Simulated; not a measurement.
# KSn2, PBE: a self-consistent calculation at fixed positions

Program: an electronic-structure code (development build), plane waves with its own PAW datasets. The cell is a known structure type with other elements put in, then strained and with its atoms displaced. It was generated, and needn't be a real material.

## Input

Lengths are in Å, energies in eV and positions fractional. Keys for the starting density, mixing and convergence are left out.

```yaml
crystal:
  lattice:
    - [2.399175, 4.042214, 0.013158]
    - [-2.137322, 3.891033, -0.099425]
    - [0.134218, -0.059378, 5.41031]
  atoms:
    - { symbol: K, position: [0.003115, 0.966396, 0.498874] }
    - { symbol: Sn, position: [0.655288, 0.749587, 0.916054] }
    - { symbol: Sn, position: [0.354648, 0.328023, 0.098692] }
kpoints:
  mp_grid: { grid: [5, 5, 4], shift: [0.0, 0.5, 0.0] }
magnetization:
  spin_polarized: false
scf:
  occupations: { method: fermi_dirac }
  lower_state_search: "off"
hamiltonian:
  pseudopotentials: { kind: paw }
  xc: pbe
basis:
  ecutwfc: 420
```

## Result

- Free energy: -13585.4193 eV per cell, -4528.4731 eV per atom (its zero depends on the PAW datasets)
- Energy extrapolated to zero smearing: -13585.3963 eV per cell
- Valence electrons: 37
- k-points at the start of the run: 51
- Spin: not polarised

Electrons near each atom are the smooth valence density's integral over a sphere (radii in Å: K 1.40, Sn 1.40). The spheres may overlap, only waves up to 11 Å⁻¹ are summed, and the values aren't ionic charges.

| Atom | Electrons |
|---|---|
| K 1 | 7.88 |
| Sn 2 | 12.43 |
| Sn 3 | 12.44 |

Long-wave Fourier components of the smooth valence density, as its integral over the cell times exp(-iG·r), in electrons:

| h k l | d, Å | Re | Im |
|---|---|---|---|
| 0 0 1 | 5.404 | 12.2 | -0.95 |
| 1 0 0 | 4.047 | -5.61 | 0.25 |
| 1 1 0 | 3.959 | -6.30 | 4.67 |
| 0 1 0 | 3.820 | 1.21 | 2.43 |
| 1 0 1 | 3.292 | -21.8 | 1.34 |
| 1 1 -1 | 3.232 | -21.4 | 2.79 |
| 0 1 -1 | 3.203 | 0.22 | -2.17 |
| 1 0 -1 | 3.189 | -6.14 | 0.12 |
| 1 1 1 | 3.157 | -7.11 | -0.38 |
| 0 1 1 | 3.042 | -16.5 | 2.34 |
| 0 0 2 | 2.702 | 10.5 | -0.49 |
| 2 1 0 | 2.349 | 15.9 | -3.17 |
| 1 0 2 | 2.282 | -8.28 | 1.47 |
| 0 1 -2 | 2.265 | 13.1 | -0.74 |

This state isn't known to be the ground state.
